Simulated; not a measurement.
# O6Na4K2B2, r2SCAN: a self-consistent calculation at fixed positions

Program: an electronic-structure code (development build), plane waves with its own PAW datasets. The cell is strained, with displaced atoms. It was generated, and needn't be a real material.

## Input

Lengths are in Å, energies in eV and positions fractional. Keys for the starting density, mixing and convergence are left out.

```yaml
crystal:
  lattice:
    - [6.327141, 0.115036, 0.12772]
    - [0.106712, 5.725414, -0.032599]
    - [0.117759, -0.032401, 5.59281]
  atoms:
    - { symbol: O, position: [0.249961, 0.767907, 0.057728] }
    - { symbol: O, position: [0.735127, 0.238691, 0.944836] }
    - { symbol: Na, position: [0.479954, 0.748676, 0.369413] }
    - { symbol: Na, position: [0.025813, 0.748946, 0.37393] }
    - { symbol: Na, position: [0.982052, 0.261985, 0.631492] }
    - { symbol: Na, position: [0.510861, 0.264948, 0.626928] }
    - { symbol: O, position: [0.245186, 0.971179, 0.651517] }
    - { symbol: O, position: [0.259213, 0.550775, 0.673958] }
    - { symbol: O, position: [0.752367, 0.036775, 0.353338] }
    - { symbol: O, position: [0.750727, 0.467777, 0.353292] }
    - { symbol: K, position: [0.751587, 0.752089, 0.906525] }
    - { symbol: K, position: [0.249469, 0.265292, 0.088857] }
    - { symbol: B, position: [0.268399, 0.74393, 0.781744] }
    - { symbol: B, position: [0.7549, 0.248686, 0.212796] }
kpoints:
  mp_grid: { grid: [3, 3, 3], shift: [0.0, 0.0, 0.0] }
magnetization:
  spin_polarized: false
scf:
  occupations: { method: gaussian, width: 0.1957 }
  lower_state_search: "off"
hamiltonian:
  pseudopotentials: { kind: paw }
  xc: r2scan
basis:
  ecutwfc: 500
```

## Result

- Free energy: -12776.7955 eV per cell, -912.6282 eV per atom (its zero depends on the PAW datasets)
- Energy extrapolated to zero smearing: -12776.7955 eV per cell
- Valence electrons: 96
- k-points at the start of the run: 14
- Spin: not polarised

Electrons near each atom are the smooth valence density's integral over a sphere (radii in Å: O 0.95, Na 1.40, K 1.40, B 1.15). The spheres may overlap, only waves up to 11 Å⁻¹ are summed, and the values aren't ionic charges.

| Atom | Electrons |
|---|---|
| O 1 | 5.72 |
| O 2 | 5.74 |
| Na 3 | 8.43 |
| Na 4 | 8.42 |
| Na 5 | 8.39 |
| Na 6 | 8.44 |
| O 7 | 5.76 |
| O 8 | 5.99 |
| O 9 | 5.79 |
| O 10 | 5.78 |
| K 11 | 7.82 |
| K 12 | 7.83 |
| B 13 | 4.93 |
| B 14 | 4.24 |

Long-wave Fourier components of the smooth valence density, as its integral over the cell times exp(-iG·r), in electrons:

| h k l | d, Å | Re | Im |
|---|---|---|---|
| 1 0 0 | 6.320 | -0.78 | -0.86 |
| 0 1 0 | 5.722 | -0.79 | 0.47 |
| 0 0 1 | 5.589 | -10.9 | 0.76 |
| 1 1 0 | 4.322 | 10.7 | 0.39 |
| 1 0 1 | 4.276 | 7.63 | -0.76 |
| 1 -1 0 | 4.165 | -9.30 | -0.03 |
| 1 0 -1 | 4.103 | -8.28 | -0.10 |
| 0 1 -1 | 4.024 | -10.5 | 0.60 |
| 0 1 1 | 3.973 | 11.9 | -0.98 |
| 1 1 1 | 3.451 | -5.16 | 1.38 |
| 1 -1 1 | 3.400 | 3.85 | 1.65 |
| 1 1 -1 | 3.388 | -4.40 | 1.22 |
| 1 -1 -1 | 3.283 | 4.07 | 0.15 |
| 2 0 0 | 3.160 | -15.1 | 0.14 |

This state isn't known to be the ground state.
